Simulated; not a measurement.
# Ga2Cl2, r2SCAN: a self-consistent calculation at fixed positions

Program: an electronic-structure code (development build), plane waves with its own PAW datasets. The cell is a known structure type with other elements put in, then strained and with its atoms displaced. It was generated, and needn't be a real material.

## Input

Lengths are in Å, energies in eV and positions fractional. Keys for the starting density, mixing and convergence are left out.

```yaml
crystal:
  lattice:
    - [0.022459, 4.205847, -0.003895]
    - [4.155717, 0.022459, -0.017589]
    - [2.110514, 2.118897, -5.09065]
  atoms:
    - { symbol: Ga, position: [0.118521, 0.109094, 0.777019] }
    - { symbol: Ga, position: [0.892621, 0.876383, 0.227154] }
    - { symbol: Cl, position: [0.358, 0.351147, 0.309421] }
    - { symbol: Cl, position: [0.655482, 0.630985, 0.694531] }
kpoints:
  mp_grid: { grid: [5, 5, 4], shift: [0.5, 0.0, 0.5] }
magnetization:
  spin_polarized: false
scf:
  occupations: { method: fermi_dirac }
  lower_state_search: "off"
hamiltonian:
  pseudopotentials: { kind: paw }
  xc: r2scan
basis:
  ecutwfc: 500
```

## Result

- Free energy: -9748.6926 eV per cell, -2437.1731 eV per atom (its zero depends on the PAW datasets)
- Energy extrapolated to zero smearing: -9748.6660 eV per cell
- Valence electrons: 40
- k-points at the start of the run: 50
- Spin: not polarised

Electrons near each atom are the smooth valence density's integral over a sphere (radii in Å: Ga 1.40, Cl 1.28). The spheres may overlap, only waves up to 11 Å⁻¹ are summed, and the values aren't ionic charges.

| Atom | Electrons |
|---|---|
| Ga 1 | 11.88 |
| Ga 2 | 11.88 |
| Cl 3 | 6.25 |
| Cl 4 | 6.25 |

Long-wave Fourier components of the smooth valence density, as the integral over the cell of the density times exp(-iG·r), in electrons:

| h k l | d, Å | Re | Im |
|---|---|---|---|
| 0 0 1 | 5.080 | -0.40 | 0.00 |
| 1 0 1 | 3.888 | 10.5 | -0.47 |
| 1 0 0 | 3.883 | 9.94 | -0.31 |
| 0 1 1 | 3.858 | 11.2 | 0.31 |
| 0 1 0 | 3.835 | 9.25 | 0.36 |
| 1 1 1 | 2.972 | 25.0 | -0.04 |
| 1 -1 0 | 2.940 | 24.7 | -2.12 |
| 1 0 2 | 2.640 | -3.08 | 0.16 |
| 0 1 2 | 2.636 | -2.76 | 0.01 |
| 1 0 -1 | 2.635 | -3.23 | 0.03 |
| 0 1 -1 | 2.614 | -3.63 | -0.16 |
| 1 1 2 | 2.573 | 0.56 | -0.02 |
| 1 1 0 | 2.557 | 1.00 | 0.01 |
| 1 -1 -1 | 2.550 | 0.83 | -0.02 |

This state isn't known to be the ground state.
